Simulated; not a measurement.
# As2Ge2Na2, r2SCAN: a self-consistent calculation at fixed positions

Program: an electronic-structure code (development build), plane waves with its own PAW datasets. The cell is a known structure type with other elements put in, then strained and with its atoms displaced. It was generated, and needn't be a real material.

## Input

Lengths are in Å, energies in eV and positions fractional. Keys for the starting density, mixing and convergence are left out.

```yaml
crystal:
  lattice:
    - [3.708262, -0.021465, -0.020055]
    - [-0.021465, 3.732625, 0.029498]
    - [-0.045383, 0.066749, 8.28259]
  atoms:
    - { symbol: As, position: [0.229427, 0.268455, 0.609626] }
    - { symbol: As, position: [0.734171, 0.728207, 0.4102] }
    - { symbol: Ge, position: [0.762376, 0.256111, 0.994678] }
    - { symbol: Ge, position: [0.26701, 0.771919, 0.987368] }
    - { symbol: Na, position: [0.229731, 0.255047, 0.254295] }
    - { symbol: Na, position: [0.70557, 0.785121, 0.771276] }
kpoints:
  mp_grid: { grid: [5, 5, 2], shift: [0.0, 0.5, 0.0] }
magnetization:
  spin_polarized: false
scf:
  occupations: { method: cold, width: 0.2249 }
  lower_state_search: "off"
hamiltonian:
  pseudopotentials: { kind: paw }
  xc: r2scan
basis:
  ecutwfc: 500
```

## Result

- Free energy: -21309.7381 eV per cell, -3551.6230 eV per atom (its zero depends on the PAW datasets)
- Energy extrapolated to zero smearing: -21309.7345 eV per cell
- Valence electrons: 76
- k-points at the start of the run: 26
- Spin: not polarised

Electrons near each atom are the smooth valence density's integral over a sphere (radii in Å: As 1.40, Ge 1.40, Na 1.40). The spheres may overlap, only waves up to 11 Å⁻¹ are summed, and the values aren't ionic charges.

| Atom | Electrons |
|---|---|
| As 1 | 13.75 |
| As 2 | 13.76 |
| Ge 3 | 13.04 |
| Ge 4 | 13.04 |
| Na 5 | 8.47 |
| Na 6 | 8.69 |

Long-wave Fourier components of the smooth valence density, as its integral over the cell times exp(-iG·r), in electrons:

| h k l | d, Å | Re | Im |
|---|---|---|---|
| 0 0 1 | 8.281 | 4.40 | 2.84 |
| 0 0 2 | 4.141 | 15.1 | 4.00 |
| 0 1 0 | 3.732 | -0.44 | -0.28 |
| 1 0 0 | 3.708 | -1.05 | -0.12 |
| 0 1 1 | 3.423 | 1.81 | 2.05 |
| 1 0 -1 | 3.398 | -0.25 | 1.72 |
| 0 1 -1 | 3.382 | 5.10 | -1.62 |
| 1 0 1 | 3.371 | -1.26 | -1.08 |
| 0 1 2 | 2.794 | -20.9 | 2.86 |
| 1 0 -2 | 2.777 | 18.6 | 5.36 |
| 0 0 3 | 2.760 | 21.7 | 2.51 |
| 0 1 -2 | 2.751 | 18.7 | 1.96 |
| 1 0 2 | 2.748 | -17.6 | 0.18 |
| 1 -1 0 | 2.646 | 11.9 | 5.96 |

This state isn't known to be the ground state.
